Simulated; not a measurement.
# K2HgO2, r2SCAN: a self-consistent calculation at fixed positions

Program: an electronic-structure code (development build), plane waves with its own PAW datasets. The cell is strained, with displaced atoms. It was generated, and needn't be a real material.

## Input

Lengths are in Å, energies in eV and positions fractional. Keys for the starting density, mixing and convergence are left out.

```yaml
crystal:
  lattice:
    - [0.087676, 3.989618, 0.033499]
    - [4.058165, 0.087676, 0.071831]
    - [1.946009, 1.979461, -7.218857]
  atoms:
    - { symbol: K, position: [0.352304, 0.343889, 0.315237] }
    - { symbol: K, position: [0.63073, 0.624527, 0.688926] }
    - { symbol: Hg, position: [0.052918, 0.021844, 0.976115] }
    - { symbol: O, position: [0.149588, 0.132606, 0.750471] }
    - { symbol: O, position: [0.925812, 0.817646, 0.271822] }
kpoints:
  mp_grid: { grid: [5, 5, 3], shift: [0.0, 0.0, 0.5] }
magnetization:
  spin_polarized: false
scf:
  occupations: { method: fermi_dirac }
  lower_state_search: "off"
hamiltonian:
  pseudopotentials: { kind: paw }
  xc: r2scan
basis:
  ecutwfc: 500
```

## Result

- Free energy: -18048.1685 eV per cell, -3609.6337 eV per atom (its zero depends on the PAW datasets)
- Energy extrapolated to zero smearing: -18048.1684 eV per cell
- Valence electrons: 50
- k-points at the start of the run: 38
- Spin: not polarised

Electrons near each atom are the smooth valence density's integral over a sphere (radii in Å: K 1.40, Hg 1.40, O 0.95). The spheres may overlap, only waves up to 11 Å⁻¹ are summed, and the values aren't ionic charges.

| Atom | Electrons |
|---|---|
| K 1 | 7.85 |
| K 2 | 7.84 |
| Hg 3 | 19.52 |
| O 4 | 5.98 |
| O 5 | 5.53 |

Long-wave Fourier components of the smooth valence density, as the integral over the cell of the density times exp(-iG·r), in electrons:

| h k l | d, Å | Re | Im |
|---|---|---|---|
| 0 0 1 | 7.268 | 11.1 | 2.66 |
| 0 1 0 | 3.940 | 12.7 | -1.89 |
| 0 1 1 | 3.870 | 17.4 | 0.38 |
| 1 0 0 | 3.860 | 13.9 | -7.09 |
| 1 0 1 | 3.829 | 14.8 | -4.78 |
| 0 0 2 | 3.634 | -4.84 | 5.83 |
| 0 1 -1 | 3.163 | 14.5 | -4.36 |
| 1 0 -1 | 3.102 | 14.8 | -4.18 |
| 0 1 2 | 3.057 | 16.6 | 2.68 |
| 1 0 2 | 3.055 | 15.6 | 2.68 |
| 1 1 1 | 2.906 | 29.7 | -3.80 |
| 1 -1 0 | 2.783 | 28.3 | -5.82 |
| 1 1 0 | 2.732 | 7.38 | -5.39 |
| 1 1 2 | 2.665 | 5.73 | -2.44 |

This state isn't known to be the ground state.
